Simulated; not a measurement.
# Ti2Ca2Si2O10, PBE: a self-consistent calculation at fixed positions

Program: an electronic-structure code (development build), plane waves with its own PAW datasets. The cell matches entry 9001844 of the Crystallography Open Database, at 0.971 times its volume per atom.

## Input

Lengths are in Å, energies in eV and positions fractional. Keys for the starting density, mixing and convergence are left out.

```yaml
crystal:
  lattice:
    - [-6.960418, 0.0, 0.0]
    - [-1.301434, -4.309408, 2.967388]
    - [-1.301434, 4.309408, 2.967388]
  atoms:
    - { symbol: Ti, position: [0.5, 0.5, 0.5] }
    - { symbol: Ti, position: [0.0, 0.5, 0.5] }
    - { symbol: Ca, position: [0.75, 0.83078, 0.16922] }
    - { symbol: Ca, position: [0.25, 0.16922, 0.83078] }
    - { symbol: Si, position: [0.25, 0.8176, 0.1824] }
    - { symbol: Si, position: [0.75, 0.1824, 0.8176] }
    - { symbol: O, position: [0.25, 0.4295, 0.5705] }
    - { symbol: O, position: [0.75, 0.5705, 0.4295] }
    - { symbol: O, position: [0.0888, 0.1183, 0.2509] }
    - { symbol: O, position: [0.4112, 0.7491, 0.8817] }
    - { symbol: O, position: [0.9112, 0.8817, 0.7491] }
    - { symbol: O, position: [0.5888, 0.2509, 0.1183] }
    - { symbol: O, position: [0.6183, 0.1864, 0.6078] }
    - { symbol: O, position: [0.8817, 0.3922, 0.8136] }
    - { symbol: O, position: [0.3817, 0.8136, 0.3922] }
    - { symbol: O, position: [0.1183, 0.6078, 0.1864] }
kpoints:
  mp_grid: { grid: [3, 4, 4], shift: [0.5, 0.5, 0.5] }
magnetization:
  spin_polarized: false
scf:
  occupations: { method: fermi_dirac }
  lower_state_search: "off"
hamiltonian:
  pseudopotentials: { kind: paw }
  xc: pbe
basis:
  ecutwfc: 420
```

## Result

- Free energy: -15602.6072 eV per cell, -975.1629 eV per atom (its zero depends on the PAW datasets)
- Energy extrapolated to zero smearing: -15602.6072 eV per cell
- Valence electrons: 112
- k-points at the start of the run: 16
- Spin: not polarised

Electrons near each atom are the smooth valence density's integral over a sphere (radii in Å: Ti 1.40, Ca 1.40, Si 1.40, O 0.95). The spheres may overlap, only waves up to 11 Å⁻¹ are summed, and the values aren't ionic charges.

| Atom | Electrons |
|---|---|
| Ti 1 | 12.22 |
| Ti 2 | 12.22 |
| Ca 3 | 8.58 |
| Ca 4 | 8.58 |
| Si 5 | 7.48 |
| Si 6 | 7.48 |
| O 7 | 5.82 |
| O 8 | 5.82 |
| O 9 | 5.88 |
| O 10 | 5.88 |
| O 11 | 5.88 |
| O 12 | 5.88 |
| O 13 | 5.88 |
| O 14 | 5.88 |
| O 15 | 5.88 |
| O 16 | 5.88 |

Long-wave Fourier components of the smooth valence density, as its integral over the cell times exp(-iG·r), in electrons:

| h k l | d, Å | Re | Im |
|---|---|---|---|
| 0 0 1 | 4.888 | -15.8 | 0.00 |
| 0 1 0 | 4.888 | -15.8 | 0.00 |
| 1 0 1 | 4.702 | 3.13 | 0.00 |
| 1 1 0 | 4.702 | -3.13 | 0.00 |
| 0 1 -1 | 4.309 | 10.1 | 0.00 |
| 1 1 -1 | 3.570 | 0.40 | 0.00 |
| 1 -1 1 | 3.570 | -0.40 | 0.00 |
| 1 0 -1 | 3.377 | 1.42 | 0.00 |
| 1 -1 0 | 3.377 | -1.42 | 0.00 |
| 2 0 1 | 3.197 | -27.4 | 0.00 |
| 2 1 0 | 3.197 | -27.4 | 0.00 |
| 2 0 0 | 3.187 | 1.19 | 0.00 |
| 0 1 1 | 2.967 | 28.8 | 0.00 |
| 2 1 1 | 2.805 | -7.00 | 0.00 |

This state isn't known to be the ground state.
